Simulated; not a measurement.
# W2BiCuO8, r2SCAN: a self-consistent calculation at fixed positions

Program: an electronic-structure code (development build), plane waves with its own PAW datasets. The cell is disordered. It was generated, and needn't be a real material.

## Input

Lengths are in Å, energies in eV and positions fractional. Keys for the starting density, mixing and convergence are left out.

```yaml
crystal:
  lattice:
    - [5.966652, 0.108467, -0.396487]
    - [-0.34446, 5.813282, 0.118927]
    - [-0.969523, 0.141352, 4.904438]
  atoms:
    - { symbol: W, position: [0.957998, 0.426556, 0.463635] }
    - { symbol: W, position: [0.173424, 0.933476, 0.558782] }
    - { symbol: Bi, position: [0.74253, 0.649129, 0.885676] }
    - { symbol: Cu, position: [0.974086, 0.137656, 0.987015] }
    - { symbol: O, position: [0.519161, 0.772727, 0.418241] }
    - { symbol: O, position: [0.246483, 0.709644, 0.113192] }
    - { symbol: O, position: [0.381257, 0.009994, 0.167368] }
    - { symbol: O, position: [0.520993, 0.449333, 0.404041] }
    - { symbol: O, position: [0.600337, 0.035753, 0.742497] }
    - { symbol: O, position: [0.421051, 0.298501, 0.700235] }
    - { symbol: O, position: [0.340923, 0.323624, 0.076601] }
    - { symbol: O, position: [0.324586, 0.568091, 0.817831] }
kpoints:
  mp_grid: { grid: [3, 3, 4], shift: [0.5, 0.5, 0.0] }
magnetization:
  spin_polarized: false
scf:
  occupations: { method: methfessel_paxton, width: 0.0162 }
  lower_state_search: "off"
hamiltonian:
  pseudopotentials: { kind: paw }
  xc: r2scan
basis:
  ecutwfc: 500
```

## Result

- Free energy: -44346.1489 eV per cell, -3695.5124 eV per atom (its zero depends on the PAW datasets)
- Energy extrapolated to zero smearing: -44346.1487 eV per cell
- Valence electrons: 110
- k-points at the start of the run: 19
- Spin: not polarised

Electrons near each atom are the smooth valence density's integral over a sphere (radii in Å: W 1.40, Bi 1.40, Cu 1.40, O 0.95). The spheres may overlap, only waves up to 11 Å⁻¹ are summed, and the values aren't ionic charges.

| Atom | Electrons |
|---|---|
| W 1 | 11.78 |
| W 2 | 11.63 |
| Bi 3 | 12.60 |
| Cu 4 | 18.16 |
| O 5 | 5.33 |
| O 6 | 5.31 |
| O 7 | 5.31 |
| O 8 | 5.31 |
| O 9 | 5.39 |
| O 10 | 5.32 |
| O 11 | 5.29 |
| O 12 | 5.42 |

Long-wave Fourier components of the smooth valence density, as the integral over the cell of the density times exp(-iG·r), in electrons:

| h k l | d, Å | Re | Im |
|---|---|---|---|
| 0 1 0 | 5.812 | 0.35 | -4.38 |
| 1 0 0 | 5.776 | 3.42 | -8.72 |
| 0 0 1 | 4.826 | 7.98 | 9.17 |
| 1 0 -1 | 4.282 | 14.9 | 4.49 |
| 1 -1 0 | 4.155 | 8.25 | 4.07 |
| 1 1 0 | 4.041 | 6.34 | -18.3 |
| 0 1 1 | 3.809 | 6.94 | -5.76 |
| 0 1 -1 | 3.624 | 7.43 | -7.84 |
| 1 -1 -1 | 3.561 | 14.9 | 6.78 |
| 1 1 -1 | 3.344 | 12.1 | 2.89 |
| 1 0 1 | 3.310 | 1.34 | 2.76 |
| 0 2 0 | 2.906 | 4.65 | -9.23 |
| 1 1 1 | 2.900 | -1.21 | 0.01 |
| 2 0 0 | 2.888 | 12.0 | 10.1 |

This state isn't known to be the ground state.
